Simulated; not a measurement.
# PtFe3N, a composed functional: a self-consistent calculation at fixed positions

Program: an electronic-structure code (development build), plane waves with its own PAW datasets. The cell is a known structure type with other elements put in, at an estimated volume. It was generated, and needn't be a real material.

## Input

Lengths are in Å, energies in eV and positions fractional. Keys for the starting density, mixing and convergence are left out.

```yaml
crystal:
  lattice:
    - [3.85985, 0.0, 0.0]
    - [0.0, 3.85985, 0.0]
    - [0.0, 0.0, 3.85985]
  atoms:
    - { symbol: Pt, position: [0.0, 0.0, 0.0] }
    - { symbol: Fe, position: [0.0, 0.5, 0.5], spin: 4.0 }
    - { symbol: Fe, position: [0.5, 0.0, 0.5], spin: 4.0 }
    - { symbol: Fe, position: [0.5, 0.5, 0.0], spin: 4.0 }
    - { symbol: "N", position: [0.5, 0.5, 0.5] }
kpoints:
  mp_grid: { grid: [3, 3, 3], shift: [0, 0, 0] }
magnetization:
  spin_polarized: true
scf:
  occupations: { method: gaussian, width: 0.2664 }
hamiltonian:
  pseudopotentials: { kind: paw }
  xc:
    exchange: pbe
    correlation: pbe
    exx: { coeff: 0.104, omega: 0.246 }
basis:
  ecutwfc: 420
```

## Result

The hybrid ran on the mesh above. Its free energy and density were then corrected to a 5×5×5 mesh, by adding the change that a PBE run showed between the two meshes.

- Free energy: -26348.0422 eV per cell, -5269.6084 eV per atom (its zero depends on the PAW datasets)
- Valence electrons: 71
- k-points at the start of the run: 4
- Spin: collinear
- Total spin moment of the cell: about 8.6 μB

Electrons near each atom are the smooth valence density's integral over a sphere (radii in Å: Pt 1.40, Fe 1.40, N 1.02). The spheres may overlap, only waves up to 11 Å⁻¹ are summed, and the values aren't ionic charges. The spin moments are the program's own, from other spheres that don't overlap.

| Atom | Electrons | Spin moment, μB |
|---|---|---|
| Pt 1 | 17.11 | 0.32 |
| Fe 2 | 16.14 | 2.60 |
| Fe 3 | 16.14 | 2.60 |
| Fe 4 | 16.14 | 2.60 |
| N 5 | 5.19 | 0.03 |

Long-wave Fourier components of the smooth valence density, as its integral over the cell times exp(-iG·r), in electrons:

| h k l | d, Å | Re | Im |
|---|---|---|---|
| 0 0 1 | 3.860 | -3.55 | 0.00 |
| 0 1 0 | 3.860 | -3.55 | 0.00 |
| 1 0 0 | 3.860 | -3.55 | 0.00 |
| 0 1 1 | 2.729 | 2.18 | 0.00 |
| 0 1 -1 | 2.729 | 2.18 | 0.00 |
| 1 0 1 | 2.729 | 2.18 | 0.00 |
| 1 0 -1 | 2.729 | 2.18 | 0.00 |
| 1 1 0 | 2.729 | 2.18 | 0.00 |
| 1 -1 0 | 2.729 | 2.18 | 0.00 |
| 1 1 1 | 2.228 | 32.8 | 0.00 |
| 1 1 -1 | 2.228 | 32.8 | 0.00 |
| 1 -1 1 | 2.228 | 32.8 | 0.00 |
| 1 -1 -1 | 2.228 | 32.8 | 0.00 |
| 0 0 2 | 1.930 | 32.1 | 0.00 |

This state isn't known to be the ground state.
